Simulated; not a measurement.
# Ga2Mo6, r2SCAN with spin-orbit coupling: a self-consistent calculation at fixed positions

Program: an electronic-structure code (development build), plane waves with its own PAW datasets. The cell matches entry 4003988 of the Crystallography Open Database, at 0.982 times its volume per atom.

## Input

Lengths are in Å, energies in eV and positions fractional. Keys for the starting density, mixing and convergence are left out.

```yaml
crystal:
  lattice:
    - [4.909637, 0.0, 0.0]
    - [0.0, 4.909637, 0.0]
    - [0.0, 0.0, 4.909637]
  atoms:
    - { symbol: Ga, position: [0.0, 0.0, 0.0] }
    - { symbol: Ga, position: [0.5, 0.5, 0.5] }
    - { symbol: Mo, position: [0.25, 0.0, 0.5] }
    - { symbol: Mo, position: [0.5, 0.75, 0.0] }
    - { symbol: Mo, position: [0.75, 0.0, 0.5] }
    - { symbol: Mo, position: [0.5, 0.25, 0.0] }
    - { symbol: Mo, position: [0.0, 0.5, 0.75] }
    - { symbol: Mo, position: [0.0, 0.5, 0.25] }
kpoints:
  mp_grid: { grid: [4, 4, 4], shift: [0.0, 0.0, 0.0] }
magnetization:
  noncollinear: true
  spin_orbit: true
scf:
  occupations: { method: fermi_dirac }
hamiltonian:
  pseudopotentials: { kind: paw_fr }
  xc: r2scan
basis:
  ecutwfc: 500
```

## Result

- Free energy: -37348.1759 eV per cell, -4668.5220 eV per atom (its zero depends on the PAW datasets)
- Energy extrapolated to zero smearing: -37348.1235 eV per cell
- Valence electrons: 110
- k-points at the start of the run: 10
- Spin: spinor wavefunctions, with every site's spin moment under 0.01 μB

Electrons near each atom are the smooth valence density's integral over a sphere (radii in Å: Ga 1.40, Mo 1.40). The spheres may overlap, only waves up to 11 Å⁻¹ are summed, and the values aren't ionic charges.

| Atom | Electrons |
|---|---|
| Ga 1 | 12.56 |
| Ga 2 | 12.56 |
| Mo 3 | 12.97 |
| Mo 4 | 12.97 |
| Mo 5 | 12.97 |
| Mo 6 | 12.97 |
| Mo 7 | 12.97 |
| Mo 8 | 12.97 |

Long-wave Fourier components of the smooth valence density, as its integral over the cell times exp(-iG·r), in electrons:

| h k l | d, Å | Re | Im |
|---|---|---|---|
| 0 1 1 | 3.472 | 1.89 | 0.00 |
| 0 1 -1 | 3.472 | 1.89 | 0.00 |
| 1 0 1 | 3.472 | 1.89 | 0.00 |
| 1 0 -1 | 3.472 | 1.89 | 0.00 |
| 1 1 0 | 3.472 | 1.89 | 0.00 |
| 1 -1 0 | 3.472 | 1.89 | 0.00 |
| 0 0 2 | 2.455 | 28.2 | 0.00 |
| 0 2 0 | 2.455 | 28.2 | 0.00 |
| 2 0 0 | 2.455 | 28.2 | 0.00 |
| 0 1 2 | 2.196 | 20.2 | 0.00 |
| 0 1 -2 | 2.196 | 20.2 | 0.00 |
| 0 2 1 | 2.196 | -20.2 | 0.00 |
| 0 2 -1 | 2.196 | -20.2 | 0.00 |
| 1 0 2 | 2.196 | -20.2 | 0.00 |

This state isn't known to be the ground state.
